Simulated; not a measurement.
# Ba15O16, r2SCAN: a self-consistent calculation at fixed positions

Program: an electronic-structure code (development build), plane waves with its own PAW datasets. The cell is a crystal's, with a point defect. It was generated, and needn't be a real material.

## Input

Lengths are in Å, energies in eV and positions fractional. Keys for the starting density, mixing and convergence are left out.

```yaml
crystal:
  lattice:
    - [-5.56824195, 5.56824195, 5.56824195]
    - [5.56824195, -5.56824195, 5.56824195]
    - [5.56824195, 5.56824195, -5.56824195]
  atoms:
    - { symbol: Ba, position: [0.0, 0.25, 0.75] }
    - { symbol: Ba, position: [0.0, 0.5, 0.5] }
    - { symbol: Ba, position: [0.0, 0.75, 0.25] }
    - { symbol: Ba, position: [0.25, 0.0, 0.75] }
    - { symbol: Ba, position: [0.25, 0.25, 0.5] }
    - { symbol: Ba, position: [0.25, 0.5, 0.25] }
    - { symbol: Ba, position: [0.25, 0.75, 0.0] }
    - { symbol: Ba, position: [0.5, 0.0, 0.5] }
    - { symbol: Ba, position: [0.5, 0.25, 0.25] }
    - { symbol: Ba, position: [0.5, 0.5, 0.0] }
    - { symbol: Ba, position: [0.5, 0.75, 0.75] }
    - { symbol: Ba, position: [0.75, 0.0, 0.25] }
    - { symbol: Ba, position: [0.75, 0.25, 0.0] }
    - { symbol: Ba, position: [0.75, 0.5, 0.75] }
    - { symbol: Ba, position: [0.75, 0.75, 0.5] }
    - { symbol: O, position: [0.5, 0.5, 0.5] }
    - { symbol: O, position: [0.5, 0.75, 0.25] }
    - { symbol: O, position: [0.5, 0.0, 0.0] }
    - { symbol: O, position: [0.5, 0.25, 0.75] }
    - { symbol: O, position: [0.75, 0.5, 0.25] }
    - { symbol: O, position: [0.749054137, 0.749054137, 0.0], spin: 0.3333 }
    - { symbol: O, position: [0.749054137, 0.0, 0.749054137], spin: 0.3333 }
    - { symbol: O, position: [0.75, 0.25, 0.5] }
    - { symbol: O, position: [0.0, 0.5, 0.0] }
    - { symbol: O, position: [0.0, 0.749054137, 0.749054137], spin: 0.3333 }
    - { symbol: O, position: [0.0, 0.0, 0.5] }
    - { symbol: O, position: [0.0, 0.250945863, 0.250945863], spin: 0.3333 }
    - { symbol: O, position: [0.25, 0.5, 0.75] }
    - { symbol: O, position: [0.25, 0.75, 0.5] }
    - { symbol: O, position: [0.250945863, 0.0, 0.250945863], spin: 0.3333 }
    - { symbol: O, position: [0.250945863, 0.250945863, 0.0], spin: 0.3333 }
kpoints:
  mp_grid: { grid: [3, 3, 3], shift: [0.5, 0.5, 0.5] }
magnetization:
  spin_polarized: true
scf:
  occupations: { method: fermi_dirac }
hamiltonian:
  pseudopotentials: { kind: paw }
  xc: r2scan
basis:
  ecutwfc: 500
```

## Result

- Free energy: -98602.8745 eV per cell, -3180.7379 eV per atom (its zero depends on the PAW datasets)
- Energy extrapolated to zero smearing: -98602.7170 eV per cell
- Valence electrons: 246
- k-points at the start of the run: 4
- Spin: collinear

Electrons near each atom are the smooth valence density's integral over a sphere (radii in Å: Ba 1.40, O 0.95). The spheres may overlap, only waves up to 11 Å⁻¹ are summed, and the values aren't ionic charges. The spin moments are the program's own, from other spheres that don't overlap.

| Atom | Electrons | Spin moment, μB |
|---|---|---|
| Ba 1 | 7.39 | 0.00 |
| Ba 2 | 7.40 | 0.01 |
| Ba 3 | 7.39 | 0.00 |
| Ba 4 | 7.39 | 0.00 |
| Ba 5 | 7.39 | 0.00 |
| Ba 6 | 7.39 | 0.00 |
| Ba 7 | 7.39 | 0.00 |
| Ba 8 | 7.40 | 0.01 |
| Ba 9 | 7.39 | 0.00 |
| Ba 10 | 7.40 | 0.01 |
| Ba 11 | 7.39 | 0.00 |
| Ba 12 | 7.39 | 0.00 |
| Ba 13 | 7.39 | 0.00 |
| Ba 14 | 7.39 | 0.00 |
| Ba 15 | 7.39 | 0.00 |
| O 16 | 5.61 | 0.00 |
| O 17 | 5.61 | 0.01 |
| O 18 | 5.61 | 0.00 |
| O 19 | 5.61 | 0.01 |
| O 20 | 5.61 | 0.01 |
| O 21 | 5.53 | 0.30 |
| O 22 | 5.53 | 0.30 |
| O 23 | 5.61 | 0.01 |
| O 24 | 5.61 | 0.00 |
| O 25 | 5.53 | 0.30 |
| O 26 | 5.61 | 0.00 |
| O 27 | 5.53 | 0.30 |
| O 28 | 5.61 | 0.01 |
| O 29 | 5.61 | 0.01 |
| O 30 | 5.53 | 0.30 |
| O 31 | 5.53 | 0.30 |

Long-wave Fourier components of the smooth valence density, as its integral over the cell times exp(-iG·r), in electrons:

| h k l | d, Å | Re | Im |
|---|---|---|---|
| 0 0 1 | 7.875 | -8.32 | 0.00 |
| 0 1 0 | 7.875 | -8.32 | 0.00 |
| 0 1 -1 | 7.875 | -8.32 | 0.00 |
| 1 0 0 | 7.875 | -8.32 | 0.00 |
| 1 0 -1 | 7.875 | -8.32 | 0.00 |
| 1 -1 0 | 7.875 | -8.32 | 0.00 |
| 1 1 -1 | 5.568 | -6.95 | 0.00 |
| 1 -1 1 | 5.568 | -6.95 | 0.00 |
| 1 -1 -1 | 5.568 | -6.95 | 0.00 |
| 0 1 1 | 4.546 | -5.91 | 0.00 |
| 0 1 -2 | 4.546 | -5.91 | 0.00 |
| 0 2 -1 | 4.546 | -5.91 | 0.00 |
| 1 0 1 | 4.546 | -5.91 | 0.00 |
| 1 0 -2 | 4.546 | -5.91 | 0.00 |

This state isn't known to be the ground state.
